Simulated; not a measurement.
# Ti5Se8Tl, r2SCAN: a self-consistent calculation at fixed positions

Program: an electronic-structure code (development build), plane waves with its own PAW datasets. The cell matches entry 1536709 of the Crystallography Open Database, at 0.975 times its volume per atom.

## Input

Lengths are in Å, energies in eV and positions fractional. Keys for the starting density, mixing and convergence are left out.

```yaml
crystal:
  lattice:
    - [0.0, 3.552799, 0.0]
    - [9.306342, -1.776399, 0.0]
    - [2.204115, 0.0, -8.755566]
  atoms:
    - { symbol: Ti, position: [0.154, 0.308, 0.5061] }
    - { symbol: Ti, position: [0.846, 0.692, 0.4939] }
    - { symbol: Ti, position: [0.7919, 0.5838, 0.849] }
    - { symbol: Ti, position: [0.2081, 0.4162, 0.151] }
    - { symbol: Se, position: [0.6606, 0.3212, 0.9993] }
    - { symbol: Se, position: [0.3394, 0.6788, 0.0007] }
    - { symbol: Se, position: [0.9268, 0.8536, 0.6767] }
    - { symbol: Se, position: [0.0732, 0.1464, 0.3233] }
    - { symbol: Ti, position: [0.5, 0.0, 0.5] }
    - { symbol: Se, position: [0.2584, 0.5168, 0.6618] }
    - { symbol: Se, position: [0.7416, 0.4832, 0.3382] }
    - { symbol: Se, position: [0.586, 0.172, 0.6838] }
    - { symbol: Se, position: [0.414, 0.828, 0.3162] }
    - { symbol: Tl, position: [0.0, 0.0, 0.0] }
kpoints:
  mp_grid: { grid: [5, 2, 2], shift: [0.0, 0.0, 0.0] }
magnetization:
  spin_polarized: false
scf:
  occupations: { method: gaussian, width: 0.0454 }
  lower_state_search: "off"
hamiltonian:
  pseudopotentials: { kind: paw }
  xc: r2scan
basis:
  ecutwfc: 500
```

## Result

- Free energy: -67823.2386 eV per cell, -4844.5170 eV per atom (its zero depends on the PAW datasets)
- Energy extrapolated to zero smearing: -67823.2311 eV per cell
- Valence electrons: 201
- k-points at the start of the run: 12
- Spin: not polarised

Electrons near each atom are the smooth valence density's integral over a sphere (radii in Å: Ti 1.40, Se 1.40, Tl 1.40). The spheres may overlap, only waves up to 11 Å⁻¹ are summed, and the values aren't ionic charges.

| Atom | Electrons |
|---|---|
| Ti 1 | 10.99 |
| Ti 2 | 10.99 |
| Ti 3 | 11.00 |
| Ti 4 | 11.00 |
| Se 5 | 15.19 |
| Se 6 | 15.19 |
| Se 7 | 15.27 |
| Se 8 | 15.27 |
| Ti 9 | 11.01 |
| Se 10 | 15.26 |
| Se 11 | 15.26 |
| Se 12 | 15.18 |
| Se 13 | 15.18 |
| Tl 14 | 11.11 |

Long-wave Fourier components of the smooth valence density, as its integral over the cell times exp(-iG·r), in electrons:

| h k l | d, Å | Re | Im |
|---|---|---|---|
| 0 1 0 | 9.025 | -14.9 | 0.00 |
| 0 0 1 | 8.756 | -19.9 | 0.00 |
| 0 1 1 | 7.228 | -21.3 | 0.00 |
| 0 1 -1 | 5.634 | -5.90 | 0.00 |
| 0 2 0 | 4.512 | 1.42 | 0.00 |
| 0 2 1 | 4.481 | 12.7 | 0.00 |
| 0 1 2 | 4.381 | -8.52 | 0.00 |
| 0 0 2 | 4.378 | 11.7 | 0.00 |
| 0 2 -1 | 3.663 | -15.3 | 0.00 |
| 0 2 2 | 3.614 | 2.13 | 0.00 |
| 0 1 -2 | 3.608 | 5.75 | 0.00 |
| 1 0 0 | 3.486 | 0.14 | 0.00 |
| 1 -1 0 | 3.486 | 0.14 | 0.00 |
| 1 0 1 | 3.292 | -16.2 | 0.00 |

This state isn't known to be the ground state.
